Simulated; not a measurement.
# AsAuHf, a composed functional: a self-consistent calculation at fixed positions

Program: an electronic-structure code (development build), plane waves with its own PAW datasets. The cell is a known structure type with other elements put in, at an estimated volume. It was generated, and needn't be a real material.

## Input

Lengths are in Å, energies in eV and positions fractional. Keys for the starting density, mixing and convergence are left out.

```yaml
crystal:
  lattice:
    - [1.999566, 3.46335, 0.0]
    - [-1.999566, 3.46335, 0.0]
    - [0.0, 0.0, 6.484511]
  atoms:
    - { symbol: As, position: [0.3333, 0.3334, 0.226] }
    - { symbol: Au, position: [0.3333, 0.3334, 0.631] }
    - { symbol: Hf, position: [0.0, 0.0, 0.0] }
kpoints:
  mp_grid: { grid: [5, 5, 3], shift: [0.0, 0.0, 0.0] }
magnetization:
  spin_polarized: false
scf:
  occupations: { method: fermi_dirac }
  lower_state_search: "off"
hamiltonian:
  pseudopotentials: { kind: paw }
  xc: { exchange: r2scan, correlation: pbesol }
basis:
  ecutwfc: 500
```

## Result

- Free energy: -33792.6433 eV per cell, -11264.2144 eV per atom (its zero depends on the PAW datasets)
- Energy extrapolated to zero smearing: -33792.6382 eV per cell
- Valence electrons: 60
- k-points at the start of the run: 24
- Spin: not polarised

Electrons near each atom are the smooth valence density's integral over a sphere (radii in Å: As 1.40, Au 1.40, Hf 1.40). The spheres may overlap, only waves up to 11 Å⁻¹ are summed, and the values aren't ionic charges.

| Atom | Electrons |
|---|---|
| As 1 | 14.20 |
| Au 2 | 17.70 |
| Hf 3 | 23.61 |

Long-wave Fourier components of the smooth valence density, as its integral over the cell times exp(-iG·r), in electrons:

| h k l | d, Å | Re | Im |
|---|---|---|---|
| 0 0 1 | 6.484 | 13.8 | -1.02 |
| 1 1 0 | 3.463 | 6.67 | 21.0 |
| 1 0 0 | 3.463 | 6.67 | -21.0 |
| 0 1 0 | 3.463 | 6.66 | -21.0 |
| 0 0 2 | 3.242 | 6.91 | -15.8 |
| 1 1 1 | 3.055 | 21.8 | -4.94 |
| 1 1 -1 | 3.055 | 19.6 | -6.16 |
| 1 0 1 | 3.055 | 19.6 | 6.16 |
| 1 0 -1 | 3.055 | 21.8 | 4.94 |
| 0 1 1 | 3.055 | 19.6 | 6.16 |
| 0 1 -1 | 3.055 | 21.8 | 4.94 |
| 1 0 2 | 2.367 | 8.84 | 13.3 |
| 1 0 -2 | 2.367 | 28.9 | 1.70 |
| 1 1 2 | 2.367 | 28.9 | -1.70 |

This state isn't known to be the ground state.
